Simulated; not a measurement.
# AsNAg2Se4, a composed functional: a self-consistent calculation at fixed positions

Program: an electronic-structure code (development build), plane waves with its own PAW datasets. The cell is a known structure type with other elements put in, at an estimated volume. It was generated, and needn't be a real material.

## Input

Lengths are in Å, energies in eV and positions fractional. Keys for the starting density, mixing and convergence are left out.

```yaml
crystal:
  lattice:
    - [-3.329635, 3.426344, 3.89338]
    - [3.329635, -3.426344, 3.89338]
    - [3.329635, 3.426344, -3.89338]
  atoms:
    - { symbol: As, position: [0.5, 0.5, 0.0] }
    - { symbol: "N", position: [0.0, 0.0, 0.0] }
    - { symbol: Ag, position: [0.7092, 0.2092, 0.5] }
    - { symbol: Ag, position: [0.2908, 0.7908, 0.5] }
    - { symbol: Se, position: [0.85125, 0.85325, 0.384] }
    - { symbol: Se, position: [0.46925, 0.46725, 0.616] }
    - { symbol: Se, position: [0.14875, 0.53275, 0.002] }
    - { symbol: Se, position: [0.53075, 0.14675, 0.998] }
kpoints:
  mp_grid: { grid: [4, 4, 4], shift: [0.5, 0.5, 0.5] }
magnetization:
  spin_polarized: false
scf:
  occupations: { method: fermi_dirac }
  lower_state_search: "off"
hamiltonian:
  pseudopotentials: { kind: paw }
  xc: { exchange: rpw86, correlation: pbe }
basis:
  ecutwfc: 420
```

## Result

- Free energy: -42553.1680 eV per cell, -5319.1460 eV per atom (its zero depends on the PAW datasets)
- Energy extrapolated to zero smearing: -42553.0489 eV per cell
- Valence electrons: 122
- k-points at the start of the run: 17
- Spin: not polarised

Electrons near each atom are the smooth valence density's integral over a sphere (radii in Å: As 1.40, N 1.02, Ag 1.40, Se 1.40). The spheres may overlap, only waves up to 11 Å⁻¹ are summed, and the values aren't ionic charges.

| Atom | Electrons |
|---|---|
| As 1 | 14.78 |
| N 2 | 4.11 |
| Ag 3 | 18.19 |
| Ag 4 | 18.19 |
| Se 5 | 15.15 |
| Se 6 | 15.15 |
| Se 7 | 15.15 |
| Se 8 | 15.15 |

Long-wave Fourier components of the smooth valence density, as the integral over the cell of the density times exp(-iG·r), in electrons:

| h k l | d, Å | Re | Im |
|---|---|---|---|
| 0 1 -1 | 5.144 | -27.1 | 0.00 |
| 1 0 0 | 5.144 | -27.1 | 0.00 |
| 0 1 0 | 5.061 | -10.2 | 0.00 |
| 1 0 -1 | 5.061 | -10.2 | 0.00 |
| 0 0 1 | 4.776 | -8.28 | 0.00 |
| 1 -1 0 | 4.776 | -8.28 | 0.00 |
| 1 1 -1 | 3.893 | -31.4 | 0.00 |
| 1 -1 1 | 3.426 | 7.31 | 0.00 |
| 1 -1 -1 | 3.330 | 6.29 | 0.00 |
| 1 1 0 | 3.018 | 33.0 | 34.4 |
| 0 2 -1 | 3.018 | 33.0 | -34.4 |
| 1 1 -2 | 3.018 | 33.0 | 34.4 |
| 2 0 -1 | 3.018 | 33.0 | -34.4 |
| 0 1 -2 | 2.837 | 5.34 | -22.5 |

This state isn't known to be the ground state.
